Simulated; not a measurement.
# Na2S4Li2, LDA: a self-consistent calculation at fixed positions

Program: an electronic-structure code (development build), plane waves with its own PAW datasets. The cell is a known structure type with other elements put in, then strained and with its atoms displaced. It was generated, and needn't be a real material.

## Input

Lengths are in Å, energies in eV and positions fractional. Keys for the starting density, mixing and convergence are left out.

```yaml
crystal:
  lattice:
    - [5.507248, -0.050658, -0.003085]
    - [-0.05736, 5.487192, 0.087592]
    - [-2.54986, -2.459166, 5.350005]
  atoms:
    - { symbol: Na, position: [0.371637, 0.644693, 0.801651] }
    - { symbol: Na, position: [0.637251, 0.373696, 0.231928] }
    - { symbol: S, position: [0.298432, 0.11409, 0.724602] }
    - { symbol: S, position: [0.674211, 0.877919, 0.252168] }
    - { symbol: Li, position: [0.099391, 0.89401, 0.256727] }
    - { symbol: Li, position: [0.870086, 0.125073, 0.71846] }
    - { symbol: S, position: [0.132842, 0.30933, 0.227994] }
    - { symbol: S, position: [0.849486, 0.670439, 0.755546] }
kpoints:
  mp_grid: { grid: [4, 4, 4], shift: [0.0, 0.0, 0.0] }
magnetization:
  spin_polarized: false
scf:
  occupations: { method: tetrahedron }
  lower_state_search: "off"
hamiltonian:
  pseudopotentials: { kind: paw }
  xc: lda
basis:
  ecutwfc: 420
```

## Result

- Free energy: -6817.4336 eV per cell, -852.1792 eV per atom (its zero depends on the PAW datasets)
- Valence electrons: 48
- k-points at the start of the run: 36
- Spin: not polarised

Electrons near each atom are the smooth valence density's integral over a sphere (radii in Å: Na 1.40, S 1.32, Li 1.40). The spheres may overlap, only waves up to 11 Å⁻¹ are summed, and the values aren't ionic charges.

| Atom | Electrons |
|---|---|
| Na 1 | 8.44 |
| Na 2 | 8.39 |
| S 3 | 5.05 |
| S 4 | 5.10 |
| Li 5 | 2.84 |
| Li 6 | 2.72 |
| S 7 | 4.99 |
| S 8 | 5.00 |

Long-wave Fourier components of the smooth valence density, as its integral over the cell times exp(-iG·r), in electrons:

| h k l | d, Å | Re | Im |
|---|---|---|---|
| 0 0 1 | 5.388 | 2.85 | -0.45 |
| 0 1 0 | 5.013 | -3.89 | 0.33 |
| 1 0 0 | 4.968 | -4.74 | 0.66 |
| 1 0 -1 | 4.837 | -11.4 | -1.08 |
| 0 1 -1 | 4.760 | 6.84 | 1.33 |
| 1 -1 0 | 3.925 | 4.75 | 0.18 |
| 1 1 -1 | 3.840 | 0.99 | 0.07 |
| 1 1 0 | 3.233 | 6.58 | -2.31 |
| 1 -1 -1 | 3.207 | 6.02 | 2.42 |
| 1 -1 1 | 3.138 | -6.96 | 1.04 |
| 0 1 1 | 3.096 | -11.4 | 1.67 |
| 1 0 1 | 3.054 | 6.25 | -1.10 |
| 1 1 -2 | 3.031 | -5.26 | -1.19 |
| 1 0 -2 | 2.964 | 0.78 | 0.87 |

This state isn't known to be the ground state.
